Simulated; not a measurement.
# Tb2O4, r2SCAN: a self-consistent calculation at fixed positions

Program: an electronic-structure code (development build), plane waves with its own PAW datasets. The cell is a known structure type with other elements put in, at an estimated volume. It was generated, and needn't be a real material.

## Input

Lengths are in Å, energies in eV and positions fractional. Keys for the starting density, mixing and convergence are left out.

```yaml
crystal:
  lattice:
    - [2.58222552, 2.58222552, 0.0]
    - [-2.58222552, 2.58222552, 0.0]
    - [0.0, 0.0, 5.16445104]
  atoms:
    - { symbol: Tb, position: [0.0, 0.0, 0.0], spin: 7.0 }
    - { symbol: Tb, position: [0.5, 0.5, 0.5], spin: -7.0 }
    - { symbol: O, position: [0.5, 0.0, 0.25] }
    - { symbol: O, position: [0.0, 0.5, 0.75] }
    - { symbol: O, position: [0.5, 0.0, 0.75] }
    - { symbol: O, position: [0.0, 0.5, 0.25] }
kpoints:
  mp_grid: { grid: [5, 5, 4], shift: [0.0, 0.0, 0.5] }
magnetization:
  spin_polarized: true
scf:
  occupations: { method: fermi_dirac, width: 0.0553 }
hamiltonian:
  pseudopotentials: { kind: paw }
  xc: r2scan
basis:
  ecutwfc: 500
```

## Result

- Free energy: -22197.9053 eV per cell, -3699.6509 eV per atom (its zero depends on the PAW datasets)
- Energy extrapolated to zero smearing: -22197.9053 eV per cell
- Valence electrons: 62
- k-points at the start of the run: 12
- Spin: collinear
- Total spin moment of the cell: about 0.0 μB

Electrons near each atom are the smooth valence density's integral over a sphere (radii in Å: Tb 1.40, O 0.95). The spheres may overlap, only waves up to 11 Å⁻¹ are summed, and the values aren't ionic charges. The spin moments are the program's own, from other spheres that don't overlap.

| Atom | Electrons | Spin moment, μB |
|---|---|---|
| Tb 1 | 16.95 | 6.42 |
| Tb 2 | 16.95 | -6.42 |
| O 3 | 5.79 | 0.00 |
| O 4 | 5.79 | 0.00 |
| O 5 | 5.79 | 0.00 |
| O 6 | 5.79 | 0.00 |

Long-wave Fourier components of the smooth valence density, as its integral over the cell times exp(-iG·r), in electrons:

| h k l | d, Å | Re | Im |
|---|---|---|---|
| 0 1 1 | 2.982 | 22.7 | 0.00 |
| 0 1 -1 | 2.982 | 22.7 | 0.00 |
| 1 0 1 | 2.982 | 22.7 | 0.00 |
| 1 0 -1 | 2.982 | 22.7 | 0.00 |
| 0 0 2 | 2.582 | 3.59 | 0.00 |
| 1 1 0 | 2.582 | 3.60 | 0.00 |
| 1 -1 0 | 2.582 | 3.60 | 0.00 |
| 0 2 0 | 1.826 | 23.7 | 0.00 |
| 1 1 2 | 1.826 | 23.7 | 0.00 |
| 1 1 -2 | 1.826 | 23.7 | 0.00 |
| 1 -1 2 | 1.826 | 23.7 | 0.00 |
| 1 -1 -2 | 1.826 | 23.7 | 0.00 |
| 2 0 0 | 1.826 | 23.7 | 0.00 |
| 0 1 3 | 1.557 | 9.68 | 0.00 |

This state isn't known to be the ground state. An open f shell has many self-consistent states, and a run often ends in a higher one.
